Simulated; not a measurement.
# F6TiAg, PBE with spin-orbit coupling: a self-consistent calculation at fixed positions

Program: an electronic-structure code (development build), plane waves with its own PAW datasets. The cell is strained, with displaced atoms. It was generated, and needn't be a real material.

## Input

Lengths are in Å, energies in eV and positions fractional. Keys for the starting density, mixing and convergence are left out.

```yaml
crystal:
  lattice:
    - [5.015289, -0.040916, -0.003987]
    - [-2.427218, 4.605479, 0.004252]
    - [-0.102211, -3.025979, 4.546952]
  atoms:
    - { symbol: F, position: [0.605025, 0.485109, 0.764663] }
    - { symbol: F, position: [0.423103, 0.569457, 0.277121] }
    - { symbol: Ti, position: [0.48544, 0.967161, 0.496918], spin: 1, spin_axis: [-0.01871, -0.55393, 0.83235] }
    - { symbol: F, position: [0.267045, 0.858776, 0.743411] }
    - { symbol: F, position: [0.723123, 0.110129, 0.259272] }
    - { symbol: F, position: [0.893815, 0.161281, 0.74896] }
    - { symbol: F, position: [0.150666, 0.885696, 0.287168] }
    - { symbol: Ag, position: [0.001558, 0.984633, 0.981505] }
kpoints:
  mp_grid: { grid: [4, 5, 4], shift: [0.5, 0.5, 0.5] }
magnetization:
  noncollinear: true
  spin_orbit: true
scf:
  occupations: { method: fermi_dirac }
hamiltonian:
  pseudopotentials: { kind: paw_fr }
  xc: pbe
basis:
  ecutwfc: 420
```

## Result

- Free energy: -14945.2580 eV per cell, -1868.1573 eV per atom (its zero depends on the PAW datasets)
- Energy extrapolated to zero smearing: -14945.2088 eV per cell
- Valence electrons: 73
- k-points at the start of the run: 80
- Spin: spinor wavefunctions
- Total spin moment of the cell: about (0.8, 0.1, -0.6) μB

Electrons near each atom are the smooth valence density's integral over a sphere (radii in Å: F 0.96, Ti 1.40, Ag 1.40). The spheres may overlap, only waves up to 11 Å⁻¹ are summed, and the values aren't ionic charges. The spin moments are the program's own, under a smooth weight round each atom that overlaps its neighbours', so an atom can show some of a neighbour's spin and they needn't add up to the total.

| Atom | Electrons | Spin moment (x, y, z), μB |
|---|---|---|
| F 1 | 6.70 | 0.09, 0.01, -0.06 |
| F 2 | 6.79 | 0.02, 0.00, -0.01 |
| Ti 3 | 12.80 | 0.02, 0.00, -0.01 |
| F 4 | 6.75 | 0.09, 0.01, -0.06 |
| F 5 | 6.70 | 0.08, 0.01, -0.06 |
| F 6 | 6.72 | 0.06, 0.01, -0.04 |
| F 7 | 6.76 | 0.03, 0.00, -0.02 |
| Ag 8 | 18.13 | 0.45, 0.05, -0.32 |

Long-wave Fourier components of the smooth valence density, as the integral over the cell of the density times exp(-iG·r), in electrons:

| h k l | d, Å | Re | Im |
|---|---|---|---|
| 0 0 1 | 4.548 | 3.68 | 1.93 |
| 0 1 -1 | 4.337 | 1.62 | -0.47 |
| 1 0 0 | 4.195 | 2.70 | -1.17 |
| 1 -1 0 | 4.189 | 3.35 | 0.76 |
| 0 1 0 | 3.818 | 27.0 | 4.69 |
| 1 0 -1 | 3.720 | 24.8 | -1.54 |
| 1 -1 1 | 3.665 | 26.6 | -0.31 |
| 0 1 -2 | 2.728 | 15.6 | -0.82 |
| 1 -1 -1 | 2.710 | 14.6 | -3.62 |
| 1 0 1 | 2.691 | 15.1 | 5.38 |
| 1 1 -1 | 2.621 | 4.08 | 0.99 |
| 1 -2 1 | 2.599 | 2.96 | -4.01 |
| 2 -1 0 | 2.507 | 3.02 | -0.20 |
| 0 1 1 | 2.353 | 6.24 | -2.28 |

This state isn't known to be the ground state.
